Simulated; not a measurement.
# Hf2Si4, a composed functional: a self-consistent calculation at fixed positions

Program: an electronic-structure code (development build), plane waves with its own PAW datasets. The cell is a known structure type with other elements put in, at an estimated volume, with no exact symmetry. It was generated, and needn't be a real material.

## Input

Lengths are in Å, energies in eV and positions fractional. Keys for the starting density, mixing and convergence are left out.

```yaml
crystal:
  lattice:
    - [3.82848566, 0.02799452, -0.00377425]
    - [1.85919987, -7.27832557, 0.1052736]
    - [0.00373887, 0.05399175, -3.69013029]
  atoms:
    - { symbol: Hf, position: [0.110733, 0.799901, 0.744564] }
    - { symbol: Hf, position: [0.892818, 0.189599, 0.304557] }
    - { symbol: Si, position: [0.815234, 0.469905, 0.783613] }
    - { symbol: Si, position: [0.290686, 0.477407, 0.235142] }
    - { symbol: Si, position: [0.380565, 0.147022, 0.721851] }
    - { symbol: Si, position: [0.576043, 0.84596, 0.269096] }
kpoints:
  mp_grid: { grid: [5, 3, 5], shift: [0.0, 0.5, 0.0] }
magnetization:
  spin_polarized: false
scf:
  occupations: { method: gaussian, width: 0.0167 }
  lower_state_search: "off"
hamiltonian:
  pseudopotentials: { kind: paw }
  xc: { exchange: r2scan, correlation: pbe }
basis:
  ecutwfc: 500
```

## Result

- Free energy: -34019.6492 eV per cell, -5669.9415 eV per atom (its zero depends on the PAW datasets)
- Energy extrapolated to zero smearing: -34019.6490 eV per cell
- Valence electrons: 68
- k-points at the start of the run: 38
- Spin: not polarised

Electrons near each atom are the smooth valence density's integral over a sphere (radii in Å: Hf 1.40, Si 1.40). The spheres may overlap, only waves up to 11 Å⁻¹ are summed, and the values aren't ionic charges.

| Atom | Electrons |
|---|---|
| Hf 1 | 23.99 |
| Hf 2 | 24.22 |
| Si 3 | 3.41 |
| Si 4 | 3.36 |
| Si 5 | 3.59 |
| Si 6 | 3.47 |

Long-wave Fourier components of the smooth valence density, as its integral over the cell times exp(-iG·r), in electrons:

| h k l | d, Å | Re | Im |
|---|---|---|---|
| 0 1 0 | 7.289 | 13.7 | -0.46 |
| 1 0 0 | 3.716 | 27.9 | -0.77 |
| 1 1 0 | 3.689 | 30.2 | 0.17 |
| 0 0 1 | 3.689 | -7.38 | 1.03 |
| 0 2 0 | 3.645 | -27.9 | -0.92 |
| 0 1 -1 | 3.331 | 28.3 | 5.89 |
| 0 1 1 | 3.253 | -34.3 | 4.51 |
| 1 -1 0 | 3.029 | -11.9 | 0.62 |
| 1 2 0 | 2.986 | -7.24 | -0.56 |
| 0 2 -1 | 2.631 | 22.8 | 5.41 |
| 1 0 1 | 2.630 | 14.5 | -1.83 |
| 1 1 -1 | 2.616 | 9.91 | 2.20 |
| 1 0 -1 | 2.606 | -23.1 | -3.80 |
| 1 1 1 | 2.601 | -19.6 | 2.42 |

This state isn't known to be the ground state.
